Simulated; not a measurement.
# InNSc3, a composed functional +U: a self-consistent calculation at fixed positions

Program: an electronic-structure code (development build), plane waves with its own PAW datasets. The cell is strained, with displaced atoms. It was generated, and needn't be a real material.

## Input

Lengths are in Å, energies in eV and positions fractional. Keys for the starting density, mixing and convergence are left out.

```yaml
crystal:
  lattice:
    - [4.59346, -0.016113, -0.008342]
    - [-0.016113, 4.565354, 0.049296]
    - [-0.008342, 0.049296, 4.584157]
  atoms:
    - { symbol: In, position: [0.951083, 0.023463, 0.958229] }
    - { symbol: "N", position: [0.508477, 0.522464, 0.489188] }
    - { symbol: Sc, position: [0.452537, 0.501209, 0.971124] }
    - { symbol: Sc, position: [0.980773, 0.517688, 0.51352] }
    - { symbol: Sc, position: [0.488849, 0.985321, 0.505908] }
kpoints:
  mp_grid: { grid: [4, 4, 4], shift: [0.0, 0.5, 0.0] }
magnetization:
  spin_polarized: false
scf:
  occupations: { method: cold, width: 0.1052 }
  lower_state_search: "off"
hamiltonian:
  pseudopotentials: { kind: paw }
  xc: { exchange: { b88: 0.51, pbe: 0.49 }, correlation: pbe }
  hubbard:
    projectors: all-electron-ortho-atomic
    sites: [{ species: Sc, l: d, u_eff: 7.88 }]
basis:
  ecutwfc: 420
```

## Result

- Free energy: -12396.4212 eV per cell, -2479.2842 eV per atom (its zero depends on the PAW datasets)
- Energy extrapolated to zero smearing: -12396.4217 eV per cell
- Valence electrons: 51
- k-points at the start of the run: 32
- Spin: not polarised

Electrons near each atom are the smooth valence density's integral over a sphere (radii in Å: In 1.40, N 1.02, Sc 1.40). The spheres may overlap, only waves up to 11 Å⁻¹ are summed, and the values aren't ionic charges.

| Atom | Electrons |
|---|---|
| In 1 | 11.73 |
| N 2 | 4.99 |
| Sc 3 | 9.43 |
| Sc 4 | 9.44 |
| Sc 5 | 9.48 |

Eigenvalues of the Hubbard occupation matrices (for one spin):

- Sc 3 3d: 0.05 0.08 0.10 0.22 0.26
- Sc 4 3d: 0.06 0.08 0.11 0.21 0.25
- Sc 5 3d: 0.06 0.08 0.12 0.20 0.26

Long-wave Fourier components of the smooth valence density, as its integral over the cell times exp(-iG·r), in electrons:

| h k l | d, Å | Re | Im |
|---|---|---|---|
| 1 0 0 | 4.593 | -2.53 | 1.33 |
| 0 0 1 | 4.583 | -2.82 | 4.88 |
| 0 1 0 | 4.564 | -2.42 | 0.87 |
| 0 1 1 | 3.270 | 5.23 | -2.19 |
| 1 0 -1 | 3.250 | 5.38 | -1.51 |
| 1 -1 0 | 3.249 | 4.33 | 4.54 |
| 1 0 1 | 3.239 | 4.86 | 1.37 |
| 1 1 0 | 3.227 | 4.99 | 1.30 |
| 0 1 -1 | 3.200 | 4.71 | -3.79 |
| 1 -1 -1 | 2.673 | 19.9 | 3.75 |
| 1 1 1 | 2.654 | 18.9 | 5.98 |
| 1 -1 1 | 2.629 | 17.6 | 6.89 |
| 1 1 -1 | 2.623 | 19.8 | 2.38 |
| 2 0 0 | 2.297 | 20.6 | 7.43 |

This state isn't known to be the ground state.
